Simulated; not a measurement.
# Pb10Ba6Na2O10Ge2Ta2, r2SCAN: a self-consistent calculation at fixed positions

Program: an electronic-structure code (development build), plane waves with its own PAW datasets. The cell is a stack of two films. It was generated, and needn't be a real material.

## Input

Lengths are in Å, energies in eV and positions fractional. Keys for the starting density, mixing and convergence are left out.

```yaml
crystal:
  lattice:
    - [6.485933, -0.026926, -0.029097]
    - [1.73701, -7.290255, 0.125181]
    - [-0.081869, -0.336966, 18.213987]
  atoms:
    - { symbol: Pb, position: [0.061858, 0.787686, 0.418428] }
    - { symbol: Pb, position: [0.027367, 0.634583, 0.063422] }
    - { symbol: Pb, position: [0.619298, 0.231136, 0.064995] }
    - { symbol: Pb, position: [0.461511, 0.191555, 0.42011] }
    - { symbol: Pb, position: [0.850309, 0.420364, 0.209304] }
    - { symbol: Pb, position: [0.230846, 0.016552, 0.561717] }
    - { symbol: Pb, position: [0.207753, 0.014526, 0.281177] }
    - { symbol: Pb, position: [0.839635, 0.428192, 0.623873] }
    - { symbol: Pb, position: [0.495165, 0.746582, 0.417407] }
    - { symbol: Pb, position: [0.572647, 0.667569, 0.073699] }
    - { symbol: Ba, position: [0.739386, 0.91153, 0.594326] }
    - { symbol: Ba, position: [0.31836, 0.506491, 0.243943] }
    - { symbol: Ba, position: [0.33107, 0.50947, 0.592192] }
    - { symbol: Ba, position: [0.748349, 0.920008, 0.243476] }
    - { symbol: Ba, position: [0.879886, 0.373511, 0.421419] }
    - { symbol: Ba, position: [0.16469, 0.072678, 0.063707] }
    - { symbol: Na, position: [0.867549, 0.437803, 0.853735] }
    - { symbol: Na, position: [0.379832, 0.831811, 0.761539] }
    - { symbol: O, position: [0.542239, 0.505655, 0.917106] }
    - { symbol: O, position: [0.374758, 0.032559, 0.948901] }
    - { symbol: Ge, position: [0.881218, 0.936635, 0.858527] }
    - { symbol: Ge, position: [0.365222, 0.337108, 0.763806] }
    - { symbol: O, position: [0.182202, 0.802264, 0.862295] }
    - { symbol: O, position: [0.922809, 0.009857, 0.770057] }
    - { symbol: O, position: [0.06705, 0.486232, 0.744145] }
    - { symbol: O, position: [0.30463, 0.287184, 0.844073] }
    - { symbol: Ta, position: [0.466857, 0.271495, 0.931105] }
    - { symbol: Ta, position: [0.443688, 0.759257, 0.934358] }
    - { symbol: O, position: [0.779204, 0.140254, 0.902403] }
    - { symbol: O, position: [0.645711, 0.809247, 0.860556] }
    - { symbol: O, position: [0.118787, 0.407602, 0.958252] }
    - { symbol: O, position: [0.587435, 0.474867, 0.762954] }
kpoints:
  mp_grid: { grid: [3, 3, 1], shift: [0.0, 0.0, 0.0] }
magnetization:
  spin_polarized: false
scf:
  occupations: { method: fermi_dirac }
  lower_state_search: "off"
hamiltonian:
  pseudopotentials: { kind: paw }
  xc: r2scan
basis:
  ecutwfc: 500
```

## Result

- Free energy: -192158.6813 eV per cell, -6004.9588 eV per atom (its zero depends on the PAW datasets)
- Energy extrapolated to zero smearing: -192158.4501 eV per cell
- Valence electrons: 332
- k-points at the start of the run: 5
- Spin: not polarised

Electrons near each atom are the smooth valence density's integral over a sphere (radii in Å: Pb 1.40, Ba 1.40, Na 1.40, O 0.95, Ge 1.40, Ta 1.40). The spheres may overlap, only waves up to 11 Å⁻¹ are summed, and the values aren't ionic charges.

| Atom | Electrons |
|---|---|
| Pb 1 | 12.10 |
| Pb 2 | 11.96 |
| Pb 3 | 12.20 |
| Pb 4 | 12.03 |
| Pb 5 | 12.05 |
| Pb 6 | 12.04 |
| Pb 7 | 12.06 |
| Pb 8 | 11.94 |
| Pb 9 | 12.13 |
| Pb 10 | 12.24 |
| Ba 11 | 7.35 |
| Ba 12 | 7.36 |
| Ba 13 | 7.36 |
| Ba 14 | 7.36 |
| Ba 15 | 7.37 |
| Ba 16 | 7.40 |
| Na 17 | 8.28 |
| Na 18 | 8.22 |
| O 19 | 5.85 |
| O 20 | 5.78 |
| Ge 21 | 14.13 |
| Ge 22 | 14.21 |
| O 23 | 5.63 |
| O 24 | 5.64 |
| O 25 | 5.48 |
| O 26 | 6.01 |
| Ta 27 | 11.58 |
| Ta 28 | 11.53 |
| O 29 | 5.76 |
| O 30 | 5.69 |
| O 31 | 5.49 |
| O 32 | 5.51 |

Long-wave Fourier components of the smooth valence density, as its integral over the cell times exp(-iG·r), in electrons:

| h k l | d, Å | Re | Im |
|---|---|---|---|
| 0 0 1 | 18.204 | 37.7 | 26.8 |
| 0 0 2 | 9.102 | 14.5 | 42.9 |
| 0 1 0 | 7.279 | -7.52 | -0.75 |
| 0 1 1 | 6.846 | -2.16 | -12.0 |
| 0 1 -1 | 6.675 | -20.7 | 1.16 |
| 1 0 0 | 6.302 | -22.1 | -9.61 |
| 0 0 3 | 6.068 | -15.9 | 1.90 |
| 1 0 -1 | 5.988 | -16.7 | 20.4 |
| 1 0 1 | 5.924 | -12.0 | 4.07 |
| 0 1 2 | 5.790 | 3.12 | 32.9 |
| 0 1 -2 | 5.586 | 16.1 | -15.4 |
| 1 1 0 | 5.443 | 4.75 | -10.2 |
| 1 1 1 | 5.233 | -12.0 | 14.4 |
| 1 0 -2 | 5.224 | -32.0 | 14.3 |

This state isn't known to be the ground state.
